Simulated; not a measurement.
# Pd2Ca, r2SCAN: a self-consistent calculation at fixed positions

Program: an electronic-structure code (development build), plane waves with its own PAW datasets. The cell matches entry 1542006 of the Crystallography Open Database, at 0.975 times its volume per atom.

## Input

Lengths are in Å, energies in eV and positions fractional. Keys for the starting density, mixing and convergence are left out.

```yaml
crystal:
  lattice:
    - [-2.05638563, 2.05638563, 4.78815039]
    - [2.05638563, -2.05638563, 4.78815039]
    - [2.05638563, 2.05638563, -4.78815039]
  atoms:
    - { symbol: Pd, position: [0.75, 0.25, 0.5] }
    - { symbol: Pd, position: [0.25, 0.75, 0.5] }
    - { symbol: Ca, position: [0.0, 0.0, 0.0] }
kpoints:
  mp_grid: { grid: [5, 5, 6], shift: [0.5, 0.5, 0.5] }
magnetization:
  spin_polarized: false
scf:
  occupations: { method: fermi_dirac }
  lower_state_search: "off"
hamiltonian:
  pseudopotentials: { kind: paw }
  xc: r2scan
basis:
  ecutwfc: 500
```

## Result

- Free energy: -15793.7530 eV per cell, -5264.5843 eV per atom (its zero depends on the PAW datasets)
- Energy extrapolated to zero smearing: -15793.7300 eV per cell
- Valence electrons: 46
- k-points at the start of the run: 45
- Spin: not polarised

Electrons near each atom are the smooth valence density's integral over a sphere (radii in Å: Pd 1.40, Ca 1.40). The spheres may overlap, only waves up to 11 Å⁻¹ are summed, and the values aren't ionic charges.

| Atom | Electrons |
|---|---|
| Pd 1 | 17.13 |
| Pd 2 | 17.13 |
| Ca 3 | 8.33 |

Long-wave Fourier components of the smooth valence density, as the integral over the cell of the density times exp(-iG·r), in electrons:

| h k l | d, Å | Re | Im |
|---|---|---|---|
| 1 1 -1 | 4.788 | -22.8 | 0.00 |
| 0 1 0 | 3.779 | 6.56 | 0.00 |
| 0 1 -1 | 3.779 | 6.56 | 0.00 |
| 1 0 0 | 3.779 | 6.56 | 0.00 |
| 1 0 -1 | 3.779 | 6.56 | 0.00 |
| 0 0 1 | 2.908 | -17.3 | 0.00 |
| 1 -1 0 | 2.908 | -17.3 | 0.00 |
| 1 2 -2 | 2.522 | 4.73 | 0.00 |
| 1 2 -1 | 2.522 | 4.73 | 0.00 |
| 2 1 -2 | 2.522 | 4.73 | 0.00 |
| 2 1 -1 | 2.522 | 4.73 | 0.00 |
| 0 2 -1 | 2.486 | 24.3 | 0.00 |
| 1 1 0 | 2.486 | 24.3 | 0.00 |
| 1 1 -2 | 2.486 | 24.3 | 0.00 |

This state isn't known to be the ground state.
